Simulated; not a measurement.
# C2Cl6F6Si2, PBE: a self-consistent calculation at fixed positions

Program: an electronic-structure code (development build), plane waves with its own PAW datasets. The cell is strained, with displaced atoms. It was generated, and needn't be a real material.

## Input

Lengths are in Å, energies in eV and positions fractional. Keys for the starting density, mixing and convergence are left out.

```yaml
crystal:
  lattice:
    - [5.983535, 4.717028, -0.093492]
    - [5.772498, -4.455138, -0.100033]
    - [0.40172, 0.002311, -6.226364]
  atoms:
    - { symbol: C, position: [0.36789, 0.343514, 0.244059] }
    - { symbol: C, position: [0.634272, 0.638873, 0.758659] }
    - { symbol: Cl, position: [0.309781, 0.951635, 0.185979] }
    - { symbol: Cl, position: [0.056998, 0.686963, 0.802699] }
    - { symbol: Cl, position: [0.696745, 0.056797, 0.795359] }
    - { symbol: Cl, position: [0.958008, 0.303794, 0.198807] }
    - { symbol: F, position: [0.369855, 0.361029, 0.013975] }
    - { symbol: F, position: [0.620636, 0.630546, 0.976615] }
    - { symbol: Cl, position: [0.165998, 0.178658, 0.625157] }
    - { symbol: Cl, position: [0.836659, 0.817119, 0.361143] }
    - { symbol: Si, position: [0.195419, 0.188965, 0.313877] }
    - { symbol: Si, position: [0.816387, 0.796517, 0.689512] }
    - { symbol: F, position: [0.519614, 0.301967, 0.338715] }
    - { symbol: F, position: [0.706185, 0.485656, 0.674637] }
    - { symbol: F, position: [0.485821, 0.696672, 0.690522] }
    - { symbol: F, position: [0.293897, 0.534521, 0.321964] }
kpoints:
  mp_grid: { grid: [3, 3, 3], shift: [0.5, 0.0, 0.5] }
magnetization:
  spin_polarized: false
scf:
  occupations: { method: gaussian, width: 0.0215 }
  lower_state_search: "off"
hamiltonian:
  pseudopotentials: { kind: paw }
  xc: pbe
basis:
  ecutwfc: 420
```

## Result

- Free energy: -13104.5554 eV per cell, -819.0347 eV per atom (its zero depends on the PAW datasets)
- Energy extrapolated to zero smearing: -13104.5554 eV per cell
- Valence electrons: 100
- k-points at the start of the run: 14
- Spin: not polarised

Electrons near each atom are the smooth valence density's integral over a sphere (radii in Å: C 1.06, Cl 1.28, F 0.96, Si 1.40). The spheres may overlap, only waves up to 11 Å⁻¹ are summed, and the values aren't ionic charges.

| Atom | Electrons |
|---|---|
| C 1 | 5.13 |
| C 2 | 6.66 |
| Cl 3 | 6.37 |
| Cl 4 | 6.33 |
| Cl 5 | 6.31 |
| Cl 6 | 6.35 |
| F 7 | 6.76 |
| F 8 | 6.86 |
| Cl 9 | 6.37 |
| Cl 10 | 6.30 |
| Si 11 | 4.98 |
| Si 12 | 4.48 |
| F 13 | 6.89 |
| F 14 | 6.99 |
| F 15 | 7.05 |
| F 16 | 6.74 |

Long-wave Fourier components of the smooth valence density, as its integral over the cell times exp(-iG·r), in electrons:

| h k l | d, Å | Re | Im |
|---|---|---|---|
| 1 0 0 | 7.381 | -14.9 | -0.63 |
| 0 1 0 | 7.064 | -16.0 | 0.11 |
| 0 0 1 | 6.219 | -0.83 | 0.68 |
| 1 1 0 | 5.855 | -2.78 | -0.49 |
| 1 0 1 | 4.875 | -23.0 | -1.79 |
| 0 1 1 | 4.790 | -20.1 | -0.29 |
| 1 0 -1 | 4.645 | 14.2 | 0.07 |
| 1 -1 0 | 4.583 | 24.1 | -0.28 |
| 0 1 -1 | 4.555 | 14.8 | 1.86 |
| 1 1 1 | 4.446 | 10.8 | -0.40 |
| 1 1 -1 | 4.101 | -12.7 | -1.35 |
| 1 -1 -1 | 3.694 | 0.10 | 0.48 |
| 2 0 0 | 3.691 | -5.32 | -0.58 |
| 1 -1 1 | 3.685 | -1.33 | 1.40 |

This state isn't known to be the ground state.
